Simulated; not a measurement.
# MgCNi3, RPBE with spin-orbit coupling: a self-consistent calculation at fixed positions

Program: an electronic-structure code (development build), plane waves with its own PAW datasets. The cell matches entry 1100063 of the Crystallography Open Database, at 1.001 times its volume per atom.

## Input

Lengths are in Å, energies in eV and positions fractional. Keys for the starting density, mixing and convergence are left out.

```yaml
crystal:
  lattice:
    - [3.80999, 0.0, 0.0]
    - [0.0, 3.80999, 0.0]
    - [0.0, 0.0, 3.80999]
  atoms:
    - { symbol: Mg, position: [0.0, 0.0, 0.0] }
    - { symbol: C, position: [0.5, 0.5, 0.5] }
    - { symbol: Ni, position: [0.0, 0.5, 0.5], spin: 2, spin_axis: [0.0, 0.0, 1.0] }
    - { symbol: Ni, position: [0.5, 0.0, 0.5], spin: -2, spin_axis: [0.0, 0.0, 1.0] }
    - { symbol: Ni, position: [0.5, 0.5, 0.0], spin: 2, spin_axis: [0.0, 0.0, 1.0] }
kpoints:
  mp_grid: { grid: [5, 5, 5], shift: [0.5, 0.5, 0.5] }
magnetization:
  noncollinear: true
  spin_orbit: true
scf:
  occupations: { method: methfessel_paxton, width: 0.09 }
hamiltonian:
  pseudopotentials: { kind: paw_fr }
  xc: rpbe
basis:
  ecutwfc: 420
```

## Result

- Free energy: -19714.5875 eV per cell, -3942.9175 eV per atom (its zero depends on the PAW datasets)
- Energy extrapolated to zero smearing: -19714.5879 eV per cell
- Valence electrons: 68
- k-points at the start of the run: 27
- Spin: spinor wavefunctions
- Total spin moment of the cell: about (0.0, 0.0, 0.0) μB

Electrons near each atom are the smooth valence density's integral over a sphere (radii in Å: Mg 1.40, C 1.06, Ni 1.38). The spheres may overlap, only waves up to 11 Å⁻¹ are summed, and the values aren't ionic charges. The spin moments are the program's own, under a smooth weight round each atom that overlaps its neighbours', so an atom can show some of a neighbour's spin and they needn't add up to the total.

| Atom | Electrons | Spin moment (x, y, z), μB |
|---|---|---|
| Mg 1 | 9.32 | 0.00, 0.00, 0.00 |
| C 2 | 4.14 | 0.00, 0.00, 0.01 |
| Ni 3 | 18.26 | 0.00, 0.00, 0.01 |
| Ni 4 | 18.26 | 0.00, 0.00, 0.01 |
| Ni 5 | 18.26 | 0.00, 0.00, 0.01 |

Long-wave Fourier components of the smooth valence density, as its integral over the cell times exp(-iG·r), in electrons:

| h k l | d, Å | Re | Im |
|---|---|---|---|
| 0 0 1 | 3.810 | -9.95 | 0.00 |
| 0 1 0 | 3.810 | -9.95 | 0.00 |
| 1 0 0 | 3.810 | -9.95 | 0.00 |
| 0 1 1 | 2.694 | -4.12 | 0.00 |
| 0 1 -1 | 2.694 | -4.12 | 0.00 |
| 1 0 1 | 2.694 | -4.12 | 0.00 |
| 1 0 -1 | 2.694 | -4.12 | 0.00 |
| 1 1 0 | 2.694 | -4.12 | 0.00 |
| 1 -1 0 | 2.694 | -4.12 | 0.00 |
| 1 1 1 | 2.200 | 38.4 | 0.00 |
| 1 1 -1 | 2.200 | 38.4 | 0.00 |
| 1 -1 1 | 2.200 | 38.4 | 0.00 |
| 1 -1 -1 | 2.200 | 38.4 | 0.00 |
| 0 0 2 | 1.905 | 36.7 | 0.00 |

This state isn't known to be the ground state.
